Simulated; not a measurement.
# S4Li2Ti2, r2SCAN: a self-consistent calculation at fixed positions

Program: an electronic-structure code (development build), plane waves with its own PAW datasets. The cell is a known structure type with other elements put in, at an estimated volume. It was generated, and needn't be a real material.

## Input

Lengths are in Å, energies in eV and positions fractional. Keys for the starting density, mixing and convergence are left out.

```yaml
crystal:
  lattice:
    - [0.0, 0.0, 5.26404515]
    - [6.09264416, 0.0, 0.0]
    - [3.04632259, 5.27866745, -2.63202207]
  atoms:
    - { symbol: S, position: [0.865, 0.085, 0.23], spin: 0.0 }
    - { symbol: S, position: [0.635, 0.915, 0.77], spin: 0.0 }
    - { symbol: S, position: [0.135, 0.315, 0.77], spin: 0.0 }
    - { symbol: S, position: [0.365, 0.685, 0.23], spin: 0.0 }
    - { symbol: Li, position: [0.28, 0.72, 0.56], spin: 0.0 }
    - { symbol: Li, position: [0.72, 0.28, 0.44], spin: 0.0 }
    - { symbol: Ti, position: [0.0, 0.0, 0.0], spin: 1.0 }
    - { symbol: Ti, position: [0.5, 0.0, 0.0], spin: -1.0 }
kpoints:
  mp_grid: { grid: [4, 4, 4], shift: [0.0, 0.0, 0.5] }
magnetization:
  spin_polarized: true
scf:
  occupations: { method: fermi_dirac, width: 0.1421 }
hamiltonian:
  pseudopotentials: { kind: paw }
  xc: r2scan
basis:
  ecutwfc: 500
```

## Result

- Free energy: -9051.7076 eV per cell, -1131.4634 eV per atom (its zero depends on the PAW datasets)
- Energy extrapolated to zero smearing: -9051.6336 eV per cell
- Valence electrons: 54
- k-points at the start of the run: 32 (the crystal's symmetry wasn't imposed)
- Spin: collinear
- Total spin moment of the cell: about -1.5 μB

Electrons near each atom are the smooth valence density's integral over a sphere (radii in Å: S 1.32, Li 1.40, Ti 1.40). The spheres may overlap, only waves up to 11 Å⁻¹ are summed, and the values aren't ionic charges. The spin moments are the program's own, from other spheres that don't overlap.

| Atom | Electrons | Spin moment, μB |
|---|---|---|
| S 1 | 5.65 | 0.01 |
| S 2 | 5.65 | 0.01 |
| S 3 | 5.65 | 0.01 |
| S 4 | 5.65 | 0.01 |
| Li 5 | 2.69 | 0.00 |
| Li 6 | 2.69 | 0.00 |
| Ti 7 | 11.92 | -0.47 |
| Ti 8 | 11.92 | -0.47 |

Long-wave Fourier components of the smooth valence density, as the integral over the cell of the density times exp(-iG·r), in electrons:

| h k l | d, Å | Re | Im |
|---|---|---|---|
| 0 0 1 | 5.279 | 17.8 | 0.00 |
| 0 1 1 | 5.277 | 23.3 | 0.00 |
| 0 1 0 | 5.277 | 23.3 | 0.00 |
| 1 0 0 | 4.711 | -0.77 | 0.00 |
| 1 0 -1 | 4.711 | -0.77 | 0.00 |
| 1 -1 -1 | 3.983 | 4.09 | 0.00 |
| 1 1 0 | 3.983 | 4.09 | 0.00 |
| 1 1 1 | 3.180 | -3.49 | -11.1 |
| 1 -1 0 | 3.180 | -3.49 | 11.1 |
| 1 -1 -2 | 3.180 | -3.49 | -11.1 |
| 1 1 -1 | 3.180 | -3.49 | 11.1 |
| 0 1 2 | 3.047 | 14.8 | 0.00 |
| 0 1 -1 | 3.047 | 14.8 | 0.00 |
| 0 2 1 | 3.046 | 9.85 | 0.00 |

This state isn't known to be the ground state.
